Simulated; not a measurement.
# Ga6AuCs2, a composed functional: a self-consistent calculation at fixed positions

Program: an electronic-structure code (development build), plane waves with its own PAW datasets. The cell is a known structure type with other elements put in, then strained and with its atoms displaced. It was generated, and needn't be a real material.

## Input

Lengths are in Å, energies in eV and positions fractional. Keys for the starting density, mixing and convergence are left out.

```yaml
crystal:
  lattice:
    - [-0.009421, 4.940835, 4.902101]
    - [4.905887, 0.004491, 4.88819]
    - [4.904751, 4.925787, 0.005628]
  atoms:
    - { symbol: Ga, position: [0.795287, 0.20742, 0.203147] }
    - { symbol: Ga, position: [0.211798, 0.786245, 0.21333] }
    - { symbol: Ga, position: [0.210299, 0.786238, 0.792869] }
    - { symbol: Ga, position: [0.794503, 0.213739, 0.787668] }
    - { symbol: Ga, position: [0.204575, 0.223378, 0.787631] }
    - { symbol: Ga, position: [0.796884, 0.785754, 0.209699] }
    - { symbol: Au, position: [0.007274, 0.003956, 0.991197] }
    - { symbol: Cs, position: [0.244019, 0.249066, 0.242005] }
    - { symbol: Cs, position: [0.753497, 0.749097, 0.734238] }
kpoints:
  mp_grid: { grid: [2, 2, 2], shift: [0, 0, 0] }
magnetization:
  spin_polarized: false
scf:
  occupations: { method: gaussian, width: 0.019 }
hamiltonian:
  pseudopotentials: { kind: paw }
  xc:
    exchange: pbe
    correlation: pbe
    exx: { coeff: 0.181, omega: 0.21 }
basis:
  ecutwfc: 420
```

## Result

The hybrid ran on the mesh above. Its free energy and density were then corrected to a 3×3×3 mesh, by adding the change that a PBE run showed between the two meshes.

- Free energy: -47183.4588 eV per cell, -5242.6065 eV per atom (its zero depends on the PAW datasets)
- Valence electrons: 115
- k-points at the start of the run: 8
- Spin: not polarised

Electrons near each atom are the smooth valence density's integral over a sphere (radii in Å: Ga 1.40, Au 1.40, Cs 1.40). The spheres may overlap, only waves up to 11 Å⁻¹ are summed, and the values aren't ionic charges.

| Atom | Electrons |
|---|---|
| Ga 1 | 12.56 |
| Ga 2 | 12.39 |
| Ga 3 | 12.53 |
| Ga 4 | 12.53 |
| Ga 5 | 12.56 |
| Ga 6 | 12.39 |
| Au 7 | 19.97 |
| Cs 8 | 6.72 |
| Cs 9 | 6.72 |

Long-wave Fourier components of the smooth valence density, as its integral over the cell times exp(-iG·r), in electrons:

| h k l | d, Å | Re | Im |
|---|---|---|---|
| 1 0 0 | 5.686 | 35.0 | -0.99 |
| 1 1 1 | 5.671 | 33.5 | -0.46 |
| 0 1 0 | 5.664 | 31.3 | -0.42 |
| 0 0 1 | 5.662 | 33.0 | 0.96 |
| 1 0 1 | 4.931 | 29.1 | -0.40 |
| 0 1 1 | 4.910 | 29.6 | -1.61 |
| 1 1 0 | 4.892 | 29.0 | -0.99 |
| 1 -1 0 | 3.483 | 6.11 | 1.20 |
| 2 1 1 | 3.480 | 6.68 | 1.08 |
| 1 1 2 | 3.476 | 6.46 | 1.43 |
| 1 0 -1 | 3.469 | 6.91 | -1.46 |
| 0 1 -1 | 3.466 | 5.15 | -0.82 |
| 1 2 1 | 3.463 | 5.69 | 0.09 |
| 2 0 1 | 2.976 | 9.66 | 0.02 |

This state isn't known to be the ground state.
